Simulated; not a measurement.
# Cd4Br12Cs4, r2SCAN: a self-consistent calculation at fixed positions

Program: an electronic-structure code (development build), plane waves with its own PAW datasets. The cell is strained, with displaced atoms. It was generated, and needn't be a real material. It carries a charge of +1 e.

## Input

Lengths are in Å, energies in eV and positions fractional. Keys for the starting density, mixing and convergence are left out.

```yaml
crystal:
  lattice:
    - [3.532213, 5.942074, 0.126441]
    - [-3.355497, 5.840047, 0.11932]
    - [0.012239, 0.243893, 11.560869]
  atoms:
    - { symbol: Cd, position: [0.010275, 0.992501, 0.001716] }
    - { symbol: Cd, position: [0.969294, 0.013515, 0.495147] }
    - { symbol: Cd, position: [0.972409, 0.994819, 0.242936] }
    - { symbol: Cd, position: [0.99653, 0.011373, 0.754506] }
    - { symbol: Br, position: [0.201127, 0.598339, 0.1264] }
    - { symbol: Br, position: [0.18634, 0.611596, 0.628026] }
    - { symbol: Br, position: [0.375349, 0.806256, 0.38154] }
    - { symbol: Br, position: [0.401656, 0.791615, 0.870399] }
    - { symbol: Br, position: [0.168026, 0.218738, 0.134579] }
    - { symbol: Br, position: [0.207303, 0.203271, 0.63631] }
    - { symbol: Br, position: [0.798389, 0.377229, 0.366001] }
    - { symbol: Br, position: [0.792555, 0.39675, 0.875848] }
    - { symbol: Br, position: [0.628766, 0.189098, 0.122205] }
    - { symbol: Br, position: [0.620519, 0.167712, 0.627406] }
    - { symbol: Br, position: [0.810723, 0.799801, 0.36529] }
    - { symbol: Br, position: [0.814806, 0.792484, 0.878927] }
    - { symbol: Cs, position: [0.670759, 0.665219, 0.116782] }
    - { symbol: Cs, position: [0.687742, 0.662789, 0.618785] }
    - { symbol: Cs, position: [0.347641, 0.35502, 0.37257] }
    - { symbol: Cs, position: [0.315486, 0.335618, 0.884739] }
kpoints:
  mp_grid: { grid: [3, 3, 2], shift: [0.5, 0.5, 0.5] }
magnetization:
  spin_polarized: false
scf:
  occupations: { method: fermi_dirac, width: 0.0964 }
  lower_state_search: "off"
hamiltonian:
  pseudopotentials: { kind: paw }
  xc: r2scan
total_charge: 1
basis:
  ecutwfc: 500
```

## Result

- Free energy: -89356.2178 eV per cell, -4467.8109 eV per atom (its zero depends on the PAW datasets)
- Energy extrapolated to zero smearing: -89356.1293 eV per cell
- Valence electrons: 199
- k-points at the start of the run: 9
- Spin: not polarised

Electrons near each atom are the smooth valence density's integral over a sphere (radii in Å: Cd 1.40, Br 1.40, Cs 1.40). The spheres may overlap, only waves up to 11 Å⁻¹ are summed, and the values aren't ionic charges.

| Atom | Electrons |
|---|---|
| Cd 1 | 18.72 |
| Cd 2 | 18.74 |
| Cd 3 | 18.87 |
| Cd 4 | 18.71 |
| Br 5 | 6.25 |
| Br 6 | 6.19 |
| Br 7 | 6.18 |
| Br 8 | 6.20 |
| Br 9 | 6.22 |
| Br 10 | 6.20 |
| Br 11 | 6.26 |
| Br 12 | 6.24 |
| Br 13 | 6.28 |
| Br 14 | 6.24 |
| Br 15 | 6.28 |
| Br 16 | 6.24 |
| Cs 17 | 6.76 |
| Cs 18 | 6.75 |
| Cs 19 | 6.76 |
| Cs 20 | 6.76 |

Long-wave Fourier components of the smooth valence density, as the integral over the cell of the density times exp(-iG·r), in electrons:

| h k l | d, Å | Re | Im |
|---|---|---|---|
| 0 0 1 | 11.553 | 2.53 | -1.29 |
| 1 0 0 | 6.022 | 57.4 | 7.17 |
| 1 1 0 | 5.885 | 55.5 | 6.12 |
| 0 1 0 | 5.868 | 53.4 | -0.83 |
| 0 0 2 | 5.777 | -0.74 | 0.19 |
| 1 0 1 | 5.390 | 5.37 | -4.35 |
| 1 1 1 | 5.335 | 5.20 | -6.36 |
| 1 0 -1 | 5.292 | -0.91 | -2.86 |
| 0 1 1 | 5.274 | 0.42 | 1.64 |
| 0 1 -1 | 5.190 | -0.95 | 1.28 |
| 1 1 -1 | 5.157 | -4.37 | -0.05 |
| 1 0 2 | 4.216 | -5.04 | -1.66 |
| 1 1 2 | 4.212 | 6.02 | 2.10 |
| 0 1 2 | 4.158 | -5.92 | 0.64 |

This state isn't known to be the ground state.
